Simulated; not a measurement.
# Sn4Er4Pd4, r2SCAN: a self-consistent calculation at fixed positions

Program: an electronic-structure code (development build), plane waves with its own PAW datasets. The cell is disordered. It was generated, and needn't be a real material.

## Input

Lengths are in Å, energies in eV and positions fractional. Keys for the starting density, mixing and convergence are left out.

```yaml
crystal:
  lattice:
    - [7.251295, -1.93601, 0.403683]
    - [-0.337079, 5.501987, -0.258732]
    - [0.830318, 0.366789, 7.007865]
  atoms:
    - { symbol: Sn, position: [0.226455, 0.481383, 0.83114] }
    - { symbol: Sn, position: [0.589725, 0.745475, 0.629675] }
    - { symbol: Sn, position: [0.31201, 0.966288, 0.710524] }
    - { symbol: Sn, position: [0.507501, 0.79959, 0.997749] }
    - { symbol: Er, position: [0.89637, 0.812422, 0.212598] }
    - { symbol: Er, position: [0.32888, 0.522198, 0.365442] }
    - { symbol: Er, position: [0.65097, 0.270171, 0.442466] }
    - { symbol: Er, position: [0.974308, 0.100422, 0.613336] }
    - { symbol: Pd, position: [0.304205, 0.011632, 0.240287] }
    - { symbol: Pd, position: [0.820711, 0.255268, 0.039865] }
    - { symbol: Pd, position: [0.553544, 0.34988, 0.862244] }
    - { symbol: Pd, position: [0.924186, 0.580385, 0.739685] }
kpoints:
  mp_grid: { grid: [3, 4, 3], shift: [0.5, 0.0, 0.5] }
magnetization:
  spin_polarized: false
scf:
  occupations: { method: fermi_dirac }
  lower_state_search: standard
hamiltonian:
  pseudopotentials: { kind: paw }
  xc: r2scan
basis:
  ecutwfc: 500
```

## Result

- Free energy: -100485.8157 eV per cell, -8373.8180 eV per atom (its zero depends on the PAW datasets)
- Energy extrapolated to zero smearing: -100485.0302 eV per cell
- Valence electrons: 216
- k-points at the start of the run: 19
- Spin: not polarised

Electrons near each atom are the smooth valence density's integral over a sphere (radii in Å: Sn 1.40, Er 1.40, Pd 1.40). The spheres may overlap, only waves up to 11 Å⁻¹ are summed, and the values aren't ionic charges.

| Atom | Electrons |
|---|---|
| Sn 1 | 12.53 |
| Sn 2 | 12.72 |
| Sn 3 | 12.52 |
| Sn 4 | 12.52 |
| Er 5 | 19.92 |
| Er 6 | 20.08 |
| Er 7 | 20.09 |
| Er 8 | 20.12 |
| Pd 9 | 17.31 |
| Pd 10 | 17.30 |
| Pd 11 | 17.44 |
| Pd 12 | 17.38 |

Long-wave Fourier components of the smooth valence density, as the integral over the cell of the density times exp(-iG·r), in electrons:

| h k l | d, Å | Re | Im |
|---|---|---|---|
| 1 0 0 | 7.032 | -10.7 | 9.81 |
| 0 0 1 | 6.974 | -8.91 | 12.2 |
| 1 0 1 | 5.406 | -5.94 | 10.4 |
| 0 1 0 | 5.225 | -3.33 | -8.13 |
| 1 -1 0 | 5.042 | -3.79 | -5.33 |
| 1 0 -1 | 4.596 | 2.97 | 1.58 |
| 0 1 1 | 4.286 | 2.51 | -10.7 |
| 1 -1 1 | 4.223 | -18.7 | -9.38 |
| 0 1 -1 | 4.085 | -10.5 | 21.4 |
| 1 -1 -1 | 3.962 | -7.18 | 2.76 |
| 1 1 0 | 3.667 | 26.1 | 1.38 |
| 2 0 0 | 3.516 | 2.66 | 34.0 |
| 0 0 2 | 3.487 | -22.5 | 0.97 |
| 2 -1 0 | 3.482 | 26.9 | -4.61 |

This state isn't known to be the ground state. Spin polarisation was switched off, and a magnetic state may lie much lower.
